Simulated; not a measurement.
# O3YbCr, r2SCAN: a self-consistent calculation at fixed positions

Program: an electronic-structure code (development build), plane waves with its own PAW datasets. The cell is a known structure type with other elements put in, then strained and with its atoms displaced. It was generated, and needn't be a real material.

## Input

Lengths are in Å, energies in eV and positions fractional. Keys for the starting density, mixing and convergence are left out.

```yaml
crystal:
  lattice:
    - [3.798965, 0.054869, -0.024188]
    - [0.054869, 3.646364, -0.066057]
    - [-0.024188, -0.066057, 3.584417]
  atoms:
    - { symbol: O, position: [0.551994, 0.518131, 0.916145] }
    - { symbol: O, position: [0.973249, 0.455902, 0.501247] }
    - { symbol: O, position: [0.504824, 0.036736, 0.529017] }
    - { symbol: Yb, position: [0.011194, 0.026169, 0.002359] }
    - { symbol: Cr, position: [0.509116, 0.491661, 0.453004] }
kpoints:
  mp_grid: { grid: [5, 5, 5], shift: [0.5, 0.5, 0.0] }
magnetization:
  spin_polarized: false
scf:
  occupations: { method: fermi_dirac }
  lower_state_search: standard
hamiltonian:
  pseudopotentials: { kind: paw }
  xc: r2scan
basis:
  ecutwfc: 500
```

## Result

- Free energy: -18897.2802 eV per cell, -3779.4560 eV per atom (its zero depends on the PAW datasets)
- Energy extrapolated to zero smearing: -18897.1753 eV per cell
- Valence electrons: 56
- k-points at the start of the run: 63
- Spin: not polarised

Electrons near each atom are the smooth valence density's integral over a sphere (radii in Å: O 0.95, Yb 1.40, Cr 1.40). The spheres may overlap, only waves up to 11 Å⁻¹ are summed, and the values aren't ionic charges.

| Atom | Electrons |
|---|---|
| O 1 | 5.91 |
| O 2 | 5.86 |
| O 3 | 5.89 |
| Yb 4 | 22.07 |
| Cr 5 | 16.06 |

Long-wave Fourier components of the smooth valence density, as its integral over the cell times exp(-iG·r), in electrons:

| h k l | d, Å | Re | Im |
|---|---|---|---|
| 1 0 0 | 3.797 | 3.08 | 1.92 |
| 0 1 0 | 3.643 | 2.69 | -5.47 |
| 0 0 1 | 3.582 | 2.67 | 0.14 |
| 1 1 0 | 2.668 | 19.4 | -6.11 |
| 1 0 -1 | 2.622 | 20.3 | -0.76 |
| 0 1 -1 | 2.602 | 19.6 | -0.47 |
| 1 -1 0 | 2.592 | 19.2 | -0.72 |
| 1 0 1 | 2.590 | 19.0 | -1.61 |
| 0 1 1 | 2.509 | 18.6 | 1.25 |
| 1 1 -1 | 2.177 | 14.2 | -2.29 |
| 1 -1 1 | 2.117 | 15.5 | 0.43 |
| 1 1 1 | 2.105 | 14.7 | -4.83 |
| 1 -1 -1 | 2.083 | 14.7 | 2.77 |
| 2 0 0 | 1.899 | 25.1 | -3.24 |

This state isn't known to be the ground state.
